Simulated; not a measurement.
# InSe2Ag, r2SCAN: a self-consistent calculation at fixed positions

Program: an electronic-structure code (development build), plane waves with its own PAW datasets. The cell is a known structure type with other elements put in, then strained and with its atoms displaced. It was generated, and needn't be a real material.

## Input

Lengths are in Å, energies in eV and positions fractional. Keys for the starting density, mixing and convergence are left out.

```yaml
crystal:
  lattice:
    - [0.047617, -1.983198, 3.380338]
    - [1.059024, -1.762032, -3.414344]
    - [6.989291, -0.07797, 0.053493]
  atoms:
    - { symbol: In, position: [0.066307, 0.046852, 0.99461] }
    - { symbol: Se, position: [0.723656, 0.440611, 0.816286] }
    - { symbol: Se, position: [0.283542, 0.499866, 0.195086] }
    - { symbol: Ag, position: [0.472427, 0.01179, 0.494769] }
kpoints:
  mp_grid: { grid: [5, 6, 3], shift: [0.5, 0.0, 0.0] }
magnetization:
  spin_polarized: false
scf:
  occupations: { method: methfessel_paxton, width: 0.0232 }
  lower_state_search: "off"
hamiltonian:
  pseudopotentials: { kind: paw }
  xc: r2scan
basis:
  ecutwfc: 500
```

## Result

- Free energy: -24172.2422 eV per cell, -6043.0605 eV per atom (its zero depends on the PAW datasets)
- Energy extrapolated to zero smearing: -24172.2422 eV per cell
- Valence electrons: 64
- k-points at the start of the run: 46
- Spin: not polarised

Electrons near each atom are the smooth valence density's integral over a sphere (radii in Å: In 1.40, Se 1.40, Ag 1.40). The spheres may overlap, only waves up to 11 Å⁻¹ are summed, and the values aren't ionic charges.

| Atom | Electrons |
|---|---|
| In 1 | 11.73 |
| Se 2 | 15.30 |
| Se 3 | 15.23 |
| Ag 4 | 17.82 |

Long-wave Fourier components of the smooth valence density, as the integral over the cell of the density times exp(-iG·r), in electrons:

| h k l | d, Å | Re | Im |
|---|---|---|---|
| 0 0 1 | 6.616 | 4.87 | -0.59 |
| 1 -1 0 | 3.402 | -5.01 | -4.41 |
| 0 1 1 | 3.371 | -10.2 | -2.23 |
| 0 0 2 | 3.308 | 4.89 | 2.63 |
| 1 0 0 | 3.304 | -10.2 | -5.49 |
| 0 1 0 | 3.241 | -1.23 | -7.55 |
| 1 -1 -1 | 3.214 | -0.04 | 5.27 |
| 1 0 1 | 3.213 | -2.05 | 1.04 |
| 1 -1 1 | 2.867 | 38.1 | -2.01 |
| 0 1 2 | 2.812 | 36.4 | 0.33 |
| 1 0 -1 | 2.752 | 35.4 | -1.13 |
| 1 0 2 | 2.602 | -15.5 | -3.96 |
| 0 1 -1 | 2.599 | -15.4 | -3.29 |
| 1 -1 -2 | 2.557 | -18.0 | -1.36 |

This state isn't known to be the ground state.
